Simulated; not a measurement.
# NaRu, r2SCAN: a self-consistent calculation at fixed positions

Program: an electronic-structure code (development build), plane waves with its own PAW datasets. The cell is a known structure type with other elements put in, then strained and with its atoms displaced. It was generated, and needn't be a real material.

## Input

Lengths are in Å, energies in eV and positions fractional. Keys for the starting density, mixing and convergence are left out.

```yaml
crystal:
  lattice:
    - [-0.054465, 2.56009, 2.683733]
    - [2.63478, -0.072919, 2.702188]
    - [2.765682, 2.709447, -0.203821]
  atoms:
    - { symbol: Na, position: [0.016694, 0.004852, 0.984543] }
    - { symbol: Ru, position: [0.487936, 0.494558, 0.504514] }
kpoints:
  mp_grid: { grid: [6, 6, 5], shift: [0.0, 0.5, 0.5] }
magnetization:
  spin_polarized: false
scf:
  occupations: { method: fermi_dirac }
  lower_state_search: "off"
hamiltonian:
  pseudopotentials: { kind: paw }
  xc: r2scan
basis:
  ecutwfc: 500
```

## Result

- Free energy: -7374.9801 eV per cell, -3687.4900 eV per atom (its zero depends on the PAW datasets)
- Energy extrapolated to zero smearing: -7374.9155 eV per cell
- Valence electrons: 25
- k-points at the start of the run: 90
- Spin: not polarised

Electrons near each atom are the smooth valence density's integral over a sphere (radii in Å: Na 1.40, Ru 1.40). The spheres may overlap, only waves up to 11 Å⁻¹ are summed, and the values aren't ionic charges.

| Atom | Electrons |
|---|---|
| Na 1 | 8.64 |
| Ru 2 | 14.70 |

Long-wave Fourier components of the smooth valence density, as its integral over the cell times exp(-iG·r), in electrons:

| h k l | d, Å | Re | Im |
|---|---|---|---|
| 0 0 1 | 3.336 | -3.63 | 0.97 |
| 0 1 0 | 3.134 | -3.25 | -0.55 |
| 1 0 0 | 3.101 | -3.19 | -1.46 |
| 1 1 1 | 3.025 | -3.00 | -1.04 |
| 1 1 0 | 2.783 | 15.3 | 0.13 |
| 0 1 1 | 2.722 | 15.1 | 0.47 |
| 1 0 1 | 2.664 | 14.8 | 0.36 |
| 1 0 -1 | 2.013 | 11.1 | -0.45 |
| 0 1 -1 | 2.006 | 11.2 | -0.31 |
| 1 1 2 | 1.928 | 10.7 | 0.60 |
| 1 2 1 | 1.885 | 10.4 | 0.27 |
| 1 -1 0 | 1.881 | 10.3 | -0.16 |
| 2 1 1 | 1.852 | 10.0 | 0.09 |
| 1 1 -1 | 1.744 | 0.10 | -1.72 |

This state isn't known to be the ground state.
